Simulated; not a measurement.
# Ir2Ge8Li2, PBE: a self-consistent calculation at fixed positions

Program: an electronic-structure code (development build), plane waves with its own PAW datasets. The cell is a known structure type with other elements put in, then strained and with its atoms displaced. It was generated, and needn't be a real material.

## Input

Lengths are in Å, energies in eV and positions fractional. Keys for the starting density, mixing and convergence are left out.

```yaml
crystal:
  lattice:
    - [-0.046358, 5.928247, 0.010646]
    - [5.842057, -0.046358, -0.071815]
    - [2.959599, 2.931791, -5.208918]
  atoms:
    - { symbol: Ir, position: [0.303598, 0.260839, 0.460915] }
    - { symbol: Ir, position: [0.703057, 0.717778, 0.52604] }
    - { symbol: Ge, position: [0.692577, 0.502734, 0.271898] }
    - { symbol: Ge, position: [0.517482, 0.061443, 0.274061] }
    - { symbol: Ge, position: [0.048306, 0.154329, 0.312808] }
    - { symbol: Ge, position: [0.20356, 0.740924, 0.238016] }
    - { symbol: Ge, position: [0.81544, 0.325849, 0.704249] }
    - { symbol: Ge, position: [0.96299, 0.798639, 0.753742] }
    - { symbol: Ge, position: [0.522595, 0.014523, 0.711238] }
    - { symbol: Ge, position: [0.272961, 0.513408, 0.728354] }
    - { symbol: Li, position: [0.05386, 0.002388, 0.990292] }
    - { symbol: Li, position: [0.518047, 0.512948, 0.93627] }
kpoints:
  mp_grid: { grid: [4, 4, 4], shift: [0.5, 0.5, 0.5] }
magnetization:
  spin_polarized: false
scf:
  occupations: { method: fermi_dirac }
  lower_state_search: "off"
hamiltonian:
  pseudopotentials: { kind: paw }
  xc: pbe
basis:
  ecutwfc: 420
```

## Result

- Free energy: -58637.2628 eV per cell, -4886.4386 eV per atom (its zero depends on the PAW datasets)
- Energy extrapolated to zero smearing: -58637.2151 eV per cell
- Valence electrons: 152
- k-points at the start of the run: 32
- Spin: not polarised

Electrons near each atom are the smooth valence density's integral over a sphere (radii in Å: Ir 1.40, Ge 1.40, Li 1.40). The spheres may overlap, only waves up to 11 Å⁻¹ are summed, and the values aren't ionic charges.

| Atom | Electrons |
|---|---|
| Ir 1 | 16.81 |
| Ir 2 | 16.56 |
| Ge 3 | 13.49 |
| Ge 4 | 13.55 |
| Ge 5 | 13.26 |
| Ge 6 | 12.99 |
| Ge 7 | 13.25 |
| Ge 8 | 13.16 |
| Ge 9 | 13.21 |
| Ge 10 | 13.29 |
| Li 11 | 3.29 |
| Li 12 | 3.89 |

Long-wave Fourier components of the smooth valence density, as its integral over the cell times exp(-iG·r), in electrons:

| h k l | d, Å | Re | Im |
|---|---|---|---|
| 0 0 1 | 5.177 | -37.7 | 0.24 |
| 1 0 0 | 5.152 | -7.27 | 0.71 |
| 0 1 1 | 5.140 | -6.74 | 1.26 |
| 1 0 1 | 5.137 | -2.16 | 0.61 |
| 0 1 0 | 5.035 | -0.46 | -1.62 |
| 1 -1 0 | 4.193 | 4.55 | -10.8 |
| 1 1 1 | 4.128 | 2.11 | -0.33 |
| 1 -1 -1 | 3.290 | -4.02 | 3.96 |
| 1 1 2 | 3.251 | -16.1 | -9.65 |
| 1 -1 1 | 3.228 | -24.9 | -6.36 |
| 1 1 0 | 3.204 | -8.85 | 1.48 |
| 0 1 2 | 3.003 | 7.80 | 1.74 |
| 1 0 -1 | 2.987 | 14.8 | -6.89 |
| 1 0 2 | 2.978 | 3.29 | 3.78 |

This state isn't known to be the ground state.
